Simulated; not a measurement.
# Mn6Ge6Zr, a composed functional: a self-consistent calculation at fixed positions

Program: an electronic-structure code (development build), plane waves with its own PAW datasets. The cell is a slab in vacuum. It was generated, and needn't be a real material.

## Input

Lengths are in Å, energies in eV and positions fractional. Keys for the starting density, mixing and convergence are left out.

```yaml
crystal:
  lattice:
    - [5.164691, 0.0, 0.0]
    - [2.537425, -9.237558, 0.0]
    - [0.0, 0.0, 11.283939]
  atoms:
    - { symbol: Mn, position: [0.43964, 0.216931, 0.058967] }
    - { symbol: Mn, position: [0.90446, 0.218549, 0.065165] }
    - { symbol: Mn, position: [0.263053, 0.08199, 0.236786] }
    - { symbol: Mn, position: [0.44351, 0.712483, 0.060698] }
    - { symbol: Mn, position: [0.75461, 0.598725, 0.221973] }
    - { symbol: Mn, position: [0.231541, 0.583219, 0.227901] }
    - { symbol: Ge, position: [0.098926, 0.364871, 0.182941] }
    - { symbol: Ge, position: [0.588822, 0.43547, 0.079876] }
    - { symbol: Zr, position: [0.616292, 0.28811, 0.32749] }
    - { symbol: Ge, position: [0.792619, 0.031584, 0.192916] }
    - { symbol: Ge, position: [0.864, 0.794342, 0.086943] }
    - { symbol: Ge, position: [0.303993, 0.983975, 0.029542] }
    - { symbol: Ge, position: [0.41156, 0.831829, 0.257842] }
kpoints:
  mp_grid: { grid: [4, 2, 1], shift: [0.5, 0.0, 0.0] }
magnetization:
  spin_polarized: false
scf:
  occupations: { method: fermi_dirac }
  lower_state_search: "off"
hamiltonian:
  pseudopotentials: { kind: paw }
  xc: { exchange: { pbe: 0.42, rpbe: 0.58 }, correlation: pbe }
basis:
  ecutwfc: 420
```

## Result

- Free energy: -53376.0487 eV per cell, -4105.8499 eV per atom (its zero depends on the PAW datasets)
- Energy extrapolated to zero smearing: -53375.6509 eV per cell
- Valence electrons: 186
- k-points at the start of the run: 4
- Spin: not polarised

Electrons near each atom are the smooth valence density's integral over a sphere (radii in Å: Mn 1.40, Ge 1.40, Zr 1.40). The spheres may overlap, only waves up to 11 Å⁻¹ are summed, and the values aren't ionic charges.

| Atom | Electrons |
|---|---|
| Mn 1 | 14.61 |
| Mn 2 | 14.74 |
| Mn 3 | 14.51 |
| Mn 4 | 14.51 |
| Mn 5 | 14.62 |
| Mn 6 | 14.39 |
| Ge 7 | 13.22 |
| Ge 8 | 13.16 |
| Zr 9 | 9.78 |
| Ge 10 | 13.02 |
| Ge 11 | 12.85 |
| Ge 12 | 12.86 |
| Ge 13 | 12.94 |

Long-wave Fourier components of the smooth valence density, as the integral over the cell of the density times exp(-iG·r), in electrons:

| h k l | d, Å | Re | Im |
|---|---|---|---|
| 0 0 1 | 11.284 | 87.4 | -124 |
| 0 1 0 | 9.238 | 3.76 | -8.33 |
| 0 1 1 | 7.148 | 4.54 | -1.06 |
| 0 1 -1 | 7.148 | 8.43 | -7.78 |
| 0 0 2 | 5.642 | -21.6 | -72.8 |
| 1 0 0 | 4.980 | -22.6 | -6.59 |
| 1 1 0 | 4.968 | 3.11 | -20.5 |
| 0 1 2 | 4.815 | 8.04 | -6.97 |
| 0 1 -2 | 4.815 | 10.9 | -11.8 |
| 0 2 0 | 4.619 | -12.0 | -11.6 |
| 1 0 1 | 4.556 | -14.1 | 7.90 |
| 1 0 -1 | 4.556 | -5.41 | -10.5 |
| 1 1 1 | 4.547 | -7.28 | -9.25 |
| 1 1 -1 | 4.547 | 13.4 | -15.3 |

This state isn't known to be the ground state. Spin polarisation was switched off, and a magnetic state may lie much lower.
